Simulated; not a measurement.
# YSbNi, ωPBEh: a self-consistent calculation at fixed positions

Program: an electronic-structure code (development build), plane waves with its own PAW datasets. The cell is strained, with displaced atoms. It was generated, and needn't be a real material.

## Input

Lengths are in Å, energies in eV and positions fractional. Keys for the starting density, mixing and convergence are left out.

```yaml
crystal:
  lattice:
    - [0.032887, 3.175115, 3.128039]
    - [3.213178, 0.00538, 3.155547]
    - [3.191581, 3.181025, 0.026977]
  atoms:
    - { symbol: "Y", position: [0.491018, 0.459462, 0.505879] }
    - { symbol: Sb, position: [0.975768, 0.995889, 0.9301] }
    - { symbol: Ni, position: [0.228316, 0.242193, 0.22417], spin: 2.0 }
kpoints:
  mp_grid: { grid: [3, 3, 3], shift: [0, 0, 0] }
magnetization:
  spin_polarized: true
scf:
  occupations: { method: fermi_dirac }
hamiltonian:
  pseudopotentials: { kind: paw }
  xc: wpbeh
basis:
  ecutwfc: 420
```

## Result

The hybrid ran on the mesh above. Its free energy and density were then corrected to a 5×5×5 mesh, by adding the change that a PBE run showed between the two meshes.

- Free energy: -16176.4149 eV per cell, -5392.1383 eV per atom (its zero depends on the PAW datasets)
- Valence electrons: 44
- k-points at the start of the run: 14
- Spin: collinear, with every site's spin moment under 0.01 μB

Electrons near each atom are the smooth valence density's integral over a sphere (radii in Å: Y 1.40, Sb 1.40, Ni 1.38). The spheres may overlap, only waves up to 11 Å⁻¹ are summed, and the values aren't ionic charges.

| Atom | Electrons |
|---|---|
| Y 1 | 8.99 |
| Sb 2 | 13.30 |
| Ni 3 | 17.89 |

Long-wave Fourier components of the smooth valence density, as the integral over the cell of the density times exp(-iG·r), in electrons:

| h k l | d, Å | Re | Im |
|---|---|---|---|
| 1 1 1 | 3.677 | -2.87 | 18.3 |
| 0 1 0 | 3.669 | 4.83 | -16.3 |
| 0 0 1 | 3.635 | 5.36 | -10.1 |
| 1 0 0 | 3.627 | 5.82 | -13.6 |
| 0 1 1 | 3.186 | 0.02 | 2.45 |
| 1 0 1 | 3.175 | -0.17 | 1.15 |
| 1 1 0 | 3.128 | 0.52 | 0.73 |
| 1 1 2 | 2.253 | 16.8 | 12.3 |
| 1 2 1 | 2.251 | 19.0 | 10.2 |
| 1 -1 0 | 2.245 | 21.5 | 1.16 |
| 0 1 -1 | 2.229 | 20.7 | -2.95 |
| 2 1 1 | 2.228 | 18.1 | 11.0 |
| 1 0 -1 | 2.213 | 21.0 | -1.83 |
| 1 2 2 | 1.928 | 5.63 | -4.94 |

This state isn't known to be the ground state.
